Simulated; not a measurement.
# SnSe, HSE06: a self-consistent calculation at fixed positions

Program: an electronic-structure code (development build), plane waves with its own PAW datasets. The cell is a known structure type with other elements put in, then strained and with its atoms displaced. It was generated, and needn't be a real material.

## Input

Lengths are in Å, energies in eV and positions fractional. Keys for the starting density, mixing and convergence are left out.

```yaml
crystal:
  lattice:
    - [0.007014, 3.05618, 3.065951]
    - [3.05704, -0.002082, 3.075046]
    - [3.056413, 3.064649, -0.001455]
  atoms:
    - { symbol: Sn, position: [0.996553, 0.936616, 0.029337] }
    - { symbol: Se, position: [0.427304, 0.561651, 0.526439] }
kpoints:
  mp_grid: { grid: [3, 3, 3], shift: [0, 0, 0] }
magnetization:
  spin_polarized: false
scf:
  occupations: { method: fermi_dirac, width: 0.0402 }
hamiltonian:
  pseudopotentials: { kind: paw }
  xc: hse06
basis:
  ecutwfc: 420
```

## Result

The hybrid ran on the mesh above. Its free energy and density were then corrected to a 5×5×5 mesh, by adding the change that a PBE run showed between the two meshes.

- Free energy: -11499.5815 eV per cell, -5749.7907 eV per atom (its zero depends on the PAW datasets)
- Valence electrons: 30
- k-points at the start of the run: 14
- Spin: not polarised

Electrons near each atom are the smooth valence density's integral over a sphere (radii in Å: Sn 1.40, Se 1.40). The spheres may overlap, only waves up to 11 Å⁻¹ are summed, and the values aren't ionic charges.

| Atom | Electrons |
|---|---|
| Sn 1 | 12.02 |
| Se 2 | 14.97 |

Long-wave Fourier components of the smooth valence density, as its integral over the cell times exp(-iG·r), in electrons:

| h k l | d, Å | Re | Im |
|---|---|---|---|
| 0 1 0 | 3.540 | -2.62 | 8.04 |
| 0 0 1 | 3.539 | -2.82 | 0.31 |
| 1 1 1 | 3.537 | -3.02 | 3.28 |
| 1 0 0 | 3.526 | -1.60 | -5.06 |
| 1 1 0 | 3.071 | 18.6 | 4.10 |
| 1 0 1 | 3.061 | 18.7 | 1.88 |
| 0 1 1 | 3.053 | 17.4 | -4.15 |
| 0 1 -1 | 2.172 | 13.1 | 1.36 |
| 1 2 1 | 2.168 | 12.1 | -0.47 |
| 2 1 1 | 2.164 | 13.5 | 4.43 |
| 1 1 2 | 2.164 | 13.9 | -1.89 |
| 1 0 -1 | 2.163 | 12.5 | 6.07 |
| 1 -1 0 | 2.160 | 10.9 | 4.12 |
| 1 2 0 | 1.853 | -3.53 | 5.73 |

This state isn't known to be the ground state.
